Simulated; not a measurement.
# CaMg2Tl2, PBE: a self-consistent calculation at fixed positions

Program: an electronic-structure code (development build), plane waves with its own PAW datasets. The cell is a known structure type with other elements put in, at an estimated volume. It was generated, and needn't be a real material.

## Input

Lengths are in Å, energies in eV and positions fractional. Keys for the starting density, mixing and convergence are left out.

```yaml
crystal:
  lattice:
    - [4.698495, 0.0, 0.0]
    - [-2.349247, 4.069017, 0.0]
    - [0.0, 0.0, 7.642616]
  atoms:
    - { symbol: Ca, position: [0.0, 0.0, 0.0] }
    - { symbol: Mg, position: [0.3333, 0.6667, 0.6315] }
    - { symbol: Mg, position: [0.6667, 0.3333, 0.3685] }
    - { symbol: Tl, position: [0.3333, 0.6667, 0.246] }
    - { symbol: Tl, position: [0.6667, 0.3333, 0.754] }
kpoints:
  mp_grid: { grid: [5, 5, 3], shift: [0.0, 0.0, 0.5] }
magnetization:
  spin_polarized: false
scf:
  occupations: { method: fermi_dirac, width: 0.0213 }
  lower_state_search: "off"
hamiltonian:
  pseudopotentials: { kind: paw }
  xc: pbe
basis:
  ecutwfc: 420
```

## Result

- Free energy: -28552.8885 eV per cell, -5710.5777 eV per atom (its zero depends on the PAW datasets)
- Energy extrapolated to zero smearing: -28552.8850 eV per cell
- Valence electrons: 56
- k-points at the start of the run: 24
- Spin: not polarised

Electrons near each atom are the smooth valence density's integral over a sphere (radii in Å: Ca 1.40, Mg 1.40, Tl 1.40). The spheres may overlap, only waves up to 11 Å⁻¹ are summed, and the values aren't ionic charges.

| Atom | Electrons |
|---|---|
| Ca 1 | 8.35 |
| Mg 2 | 8.89 |
| Mg 3 | 8.89 |
| Tl 4 | 11.41 |
| Tl 5 | 11.41 |

Long-wave Fourier components of the smooth valence density, as its integral over the cell times exp(-iG·r), in electrons:

| h k l | d, Å | Re | Im |
|---|---|---|---|
| 0 0 1 | 7.643 | -3.16 | 0.00 |
| 0 1 0 | 4.069 | -10.1 | 0.00 |
| 1 0 0 | 4.069 | -10.1 | 0.00 |
| 1 -1 0 | 4.069 | -10.1 | 0.00 |
| 0 0 2 | 3.821 | -11.9 | 0.00 |
| 0 1 1 | 3.592 | 15.7 | 0.00 |
| 0 1 -1 | 3.592 | 6.76 | 0.00 |
| 1 0 1 | 3.592 | 6.76 | 0.00 |
| 1 0 -1 | 3.592 | 15.7 | 0.00 |
| 1 -1 1 | 3.592 | 15.7 | 0.00 |
| 1 -1 -1 | 3.592 | 6.76 | 0.00 |
| 0 1 2 | 2.785 | 24.4 | 0.00 |
| 0 1 -2 | 2.785 | -0.23 | 0.00 |
| 1 0 2 | 2.785 | -0.23 | 0.00 |

This state isn't known to be the ground state.
